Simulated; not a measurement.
# RhLiO2, r2SCAN0: a self-consistent calculation at fixed positions

Program: an electronic-structure code (development build), plane waves with its own PAW datasets. The cell is strained, with displaced atoms. It was generated, and needn't be a real material.

## Input

Lengths are in Å, energies in eV and positions fractional. Keys for the starting density, mixing and convergence are left out.

```yaml
crystal:
  lattice:
    - [3.010934, -0.050664, -0.056388]
    - [-1.549343, 2.70042, 0.058709]
    - [-1.609093, 0.972643, 4.888543]
  atoms:
    - { symbol: Rh, position: [0.022243, 0.976061, 0.002632], spin: 1.0 }
    - { symbol: Li, position: [0.508185, 0.514276, 0.477855], spin: 0.0 }
    - { symbol: O, position: [0.264424, 0.771093, 0.737698], spin: 0.0 }
    - { symbol: O, position: [0.819671, 0.213236, 0.241019], spin: 0.0 }
kpoints:
  mp_grid: { grid: [4, 4, 2], shift: [0, 0, 0] }
magnetization:
  spin_polarized: true
scf:
  occupations: { method: fermi_dirac }
hamiltonian:
  pseudopotentials: { kind: paw }
  xc: r2scan0
basis:
  ecutwfc: 500
```

## Result

The hybrid ran on the mesh above. Its free energy and density were then corrected to a 7×7×4 mesh, by adding the change that an r2SCAN run showed between the two meshes.

- Free energy: -7755.3866 eV per cell, -1938.8467 eV per atom (its zero depends on the PAW datasets)
- Valence electrons: 32
- k-points at the start of the run: 20
- Spin: collinear, with every site's spin moment under 0.01 μB

Electrons near each atom are the smooth valence density's integral over a sphere (radii in Å: Rh 1.40, Li 1.40, O 0.95). The spheres may overlap, only waves up to 11 Å⁻¹ are summed, and the values aren't ionic charges.

| Atom | Electrons |
|---|---|
| Rh 1 | 16.27 |
| Li 2 | 3.38 |
| O 3 | 5.65 |
| O 4 | 5.72 |

Long-wave Fourier components of the smooth valence density, as the integral over the cell of the density times exp(-iG·r), in electrons:

| h k l | d, Å | Re | Im |
|---|---|---|---|
| 0 0 1 | 4.847 | 11.4 | -0.54 |
| 1 -1 -1 | 2.636 | 4.76 | -1.37 |
| 0 1 0 | 2.619 | 9.02 | 1.63 |
| 1 0 0 | 2.537 | 8.59 | -1.54 |
| 0 1 1 | 2.527 | 2.94 | 0.39 |
| 1 -1 0 | 2.463 | 3.27 | -0.21 |
| 1 0 -1 | 2.453 | 3.17 | 1.08 |
| 0 0 2 | 2.423 | 2.78 | -0.85 |
| 1 -1 -2 | 2.192 | 14.7 | -5.07 |
| 0 1 -1 | 2.131 | 15.1 | 0.78 |
| 1 0 1 | 2.087 | 14.6 | -2.20 |
| 0 1 2 | 1.990 | 4.26 | 0.34 |
| 1 0 -2 | 1.953 | 4.23 | 0.12 |
| 1 -1 1 | 1.921 | 6.62 | -2.68 |

This state isn't known to be the ground state.
